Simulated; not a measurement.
# Sn4Hf4, r2SCAN: a self-consistent calculation at fixed positions

Program: an electronic-structure code (development build), plane waves with its own PAW datasets. The cell matches entry 2310242 of the Crystallography Open Database, at 1.043 times its volume per atom.

## Input

Lengths are in Å, energies in eV and positions fractional. Keys for the starting density, mixing and convergence are left out.

```yaml
crystal:
  lattice:
    - [5.673528, 0.0, 0.0]
    - [0.0, 5.673528, 0.0]
    - [0.0, 0.0, 5.673528]
  atoms:
    - { symbol: Sn, position: [0.845, 0.845, 0.845] }
    - { symbol: Sn, position: [0.655, 0.155, 0.345] }
    - { symbol: Sn, position: [0.345, 0.655, 0.155] }
    - { symbol: Sn, position: [0.155, 0.345, 0.655] }
    - { symbol: Hf, position: [0.155, 0.155, 0.155] }
    - { symbol: Hf, position: [0.345, 0.845, 0.655] }
    - { symbol: Hf, position: [0.655, 0.345, 0.845] }
    - { symbol: Hf, position: [0.845, 0.655, 0.345] }
kpoints:
  mp_grid: { grid: [3, 3, 3], shift: [0.5, 0.5, 0.5] }
magnetization:
  spin_polarized: false
scf:
  occupations: { method: fermi_dirac }
  lower_state_search: "off"
hamiltonian:
  pseudopotentials: { kind: paw }
  xc: r2scan
basis:
  ecutwfc: 500
```

## Result

- Free energy: -87088.9801 eV per cell, -10886.1225 eV per atom (its zero depends on the PAW datasets)
- Energy extrapolated to zero smearing: -87088.8618 eV per cell
- Valence electrons: 160
- k-points at the start of the run: 4
- Spin: not polarised

Electrons near each atom are the smooth valence density's integral over a sphere (radii in Å: Sn 1.40, Hf 1.40). The spheres may overlap, only waves up to 11 Å⁻¹ are summed, and the values aren't ionic charges.

| Atom | Electrons |
|---|---|
| Sn 1 | 12.41 |
| Sn 2 | 12.41 |
| Sn 3 | 12.41 |
| Sn 4 | 12.41 |
| Hf 5 | 23.84 |
| Hf 6 | 23.84 |
| Hf 7 | 23.84 |
| Hf 8 | 23.84 |

Long-wave Fourier components of the smooth valence density, as its integral over the cell times exp(-iG·r), in electrons:

| h k l | d, Å | Re | Im |
|---|---|---|---|
| 0 1 1 | 4.012 | 0.00 | -19.1 |
| 0 1 -1 | 4.012 | 0.00 | -19.1 |
| 1 0 1 | 4.012 | 0.00 | -19.1 |
| 1 0 -1 | 4.012 | 0.00 | 19.1 |
| 1 1 0 | 4.012 | 0.00 | -19.1 |
| 1 -1 0 | 4.012 | 0.00 | -19.1 |
| 1 1 1 | 3.276 | 19.2 | 21.5 |
| 1 1 -1 | 3.276 | 19.2 | -21.5 |
| 1 -1 1 | 3.276 | 19.2 | -21.5 |
| 1 -1 -1 | 3.276 | 19.2 | 21.5 |
| 0 0 2 | 2.837 | -35.9 | 0.00 |
| 0 2 0 | 2.837 | -35.9 | 0.00 |
| 2 0 0 | 2.837 | -35.9 | 0.00 |
| 0 1 2 | 2.537 | 0.00 | -17.3 |

This state isn't known to be the ground state.
